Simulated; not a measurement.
# Cs2CdBr4, r2SCAN: a self-consistent calculation at fixed positions

Program: an electronic-structure code (development build), plane waves with its own PAW datasets. The cell is a known structure type with other elements put in, at an estimated volume. It was generated, and needn't be a real material.

## Input

Lengths are in Å, energies in eV and positions fractional. Keys for the starting density, mixing and convergence are left out.

```yaml
crystal:
  lattice:
    - [0.0, 5.44467, 0.0]
    - [5.44467, 0.0, 0.0]
    - [2.722335, 2.722335, -8.736314]
  atoms:
    - { symbol: Cs, position: [0.357, 0.357, 0.286] }
    - { symbol: Cs, position: [0.643, 0.643, 0.714] }
    - { symbol: Cd, position: [0.0, 0.0, 0.0] }
    - { symbol: Br, position: [0.149, 0.149, 0.702] }
    - { symbol: Br, position: [0.851, 0.851, 0.298] }
    - { symbol: Br, position: [0.5, 0.0, 0.0] }
    - { symbol: Br, position: [0.0, 0.5, 0.0] }
kpoints:
  mp_grid: { grid: [4, 4, 2], shift: [0.0, 0.0, 0.5] }
magnetization:
  spin_polarized: false
scf:
  occupations: { method: gaussian, width: 0.2451 }
  lower_state_search: "off"
hamiltonian:
  pseudopotentials: { kind: paw }
  xc: r2scan
basis:
  ecutwfc: 500
```

## Result

- Free energy: -30822.8666 eV per cell, -4403.2667 eV per atom (its zero depends on the PAW datasets)
- Energy extrapolated to zero smearing: -30822.8666 eV per cell
- Valence electrons: 66
- k-points at the start of the run: 10
- Spin: not polarised

Electrons near each atom are the smooth valence density's integral over a sphere (radii in Å: Cs 1.40, Cd 1.40, Br 1.40). The spheres may overlap, only waves up to 11 Å⁻¹ are summed, and the values aren't ionic charges.

| Atom | Electrons |
|---|---|
| Cs 1 | 6.68 |
| Cs 2 | 6.68 |
| Cd 3 | 18.69 |
| Br 4 | 6.14 |
| Br 5 | 6.14 |
| Br 6 | 6.17 |
| Br 7 | 6.17 |

Long-wave Fourier components of the smooth valence density, as the integral over the cell of the density times exp(-iG·r), in electrons:

| h k l | d, Å | Re | Im |
|---|---|---|---|
| 0 0 1 | 8.736 | 24.4 | 0.00 |
| 0 1 0 | 5.198 | 16.0 | 0.00 |
| 0 1 1 | 5.198 | 16.0 | 0.00 |
| 1 0 0 | 5.198 | 16.0 | 0.00 |
| 1 0 1 | 5.198 | 16.0 | 0.00 |
| 0 0 2 | 4.368 | 8.44 | 0.00 |
| 0 1 2 | 3.977 | 15.7 | 0.00 |
| 0 1 -1 | 3.977 | 15.7 | 0.00 |
| 1 0 2 | 3.977 | 15.7 | 0.00 |
| 1 0 -1 | 3.977 | 15.7 | 0.00 |
| 1 1 1 | 3.850 | 24.3 | 0.00 |
| 1 -1 0 | 3.850 | 24.3 | 0.00 |
| 1 1 0 | 3.523 | 3.18 | 0.00 |
| 1 -1 1 | 3.523 | 3.18 | 0.00 |

This state isn't known to be the ground state.
